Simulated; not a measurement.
# Ti2As2Te2, RPBE +U: a self-consistent calculation at fixed positions

Program: an electronic-structure code (development build), plane waves with its own PAW datasets. The cell matches entry 4313611 of the Crystallography Open Database, at 1.022 times its volume per atom.

## Input

Lengths are in Å, energies in eV and positions fractional. Keys for the starting density, mixing and convergence are left out.

```yaml
crystal:
  lattice:
    - [0.0, 5.286555, 0.0]
    - [3.598495, 0.0, 0.0]
    - [1.799247, 2.643277, -6.442646]
  atoms:
    - { symbol: Ti, position: [0.11847, 0.61847, 0.76306] }
    - { symbol: Ti, position: [0.88153, 0.38153, 0.23694] }
    - { symbol: As, position: [0.25672, 0.0, 0.0] }
    - { symbol: As, position: [0.74328, 0.0, 0.0] }
    - { symbol: Te, position: [0.29073, 0.29073, 0.41854] }
    - { symbol: Te, position: [0.70927, 0.70927, 0.58146] }
kpoints:
  mp_grid: { grid: [4, 5, 3], shift: [0.0, 0.0, 0.5] }
magnetization:
  spin_polarized: false
scf:
  occupations: { method: fermi_dirac }
  lower_state_search: "off"
hamiltonian:
  pseudopotentials: { kind: paw }
  xc: rpbe
  hubbard: { projectors: atomic, sites: [{ species: Ti, l: d, u_eff: 3.22 }] }
basis:
  ecutwfc: 420
```

## Result

- Free energy: -28705.8018 eV per cell, -4784.3003 eV per atom (its zero depends on the PAW datasets)
- Energy extrapolated to zero smearing: -28705.7738 eV per cell
- Valence electrons: 86
- k-points at the start of the run: 31
- Spin: not polarised

Electrons near each atom are the smooth valence density's integral over a sphere (radii in Å: Ti 1.40, As 1.40, Te 1.40). The spheres may overlap, only waves up to 11 Å⁻¹ are summed, and the values aren't ionic charges.

| Atom | Electrons |
|---|---|
| Ti 1 | 10.85 |
| Ti 2 | 10.85 |
| As 3 | 14.15 |
| As 4 | 14.15 |
| Te 5 | 14.18 |
| Te 6 | 14.18 |

Eigenvalues of the Hubbard occupation matrices (for one spin):

- Ti 1 3d: 0.34 0.38 0.41 0.42 0.47
- Ti 2 3d: 0.34 0.38 0.41 0.42 0.47

Long-wave Fourier components of the smooth valence density, as its integral over the cell times exp(-iG·r), in electrons:

| h k l | d, Å | Re | Im |
|---|---|---|---|
| 0 0 1 | 6.443 | 4.47 | 0.00 |
| 1 0 0 | 4.891 | 6.71 | 0.00 |
| 1 0 1 | 4.891 | 6.71 | 0.00 |
| 0 1 0 | 3.466 | 4.70 | 0.00 |
| 0 1 1 | 3.466 | 4.70 | 0.00 |
| 1 0 2 | 3.334 | 3.69 | 0.00 |
| 1 0 -1 | 3.334 | 3.68 | 0.00 |
| 0 0 2 | 3.221 | 16.3 | 0.00 |
| 1 -1 0 | 2.975 | 3.41 | 0.00 |
| 1 1 1 | 2.975 | 3.41 | 0.00 |
| 0 1 2 | 2.758 | 39.2 | 0.00 |
| 0 1 -1 | 2.758 | 39.2 | 0.00 |
| 1 1 0 | 2.701 | -16.7 | 0.00 |
| 1 1 2 | 2.701 | -16.7 | 0.00 |

This state isn't known to be the ground state.
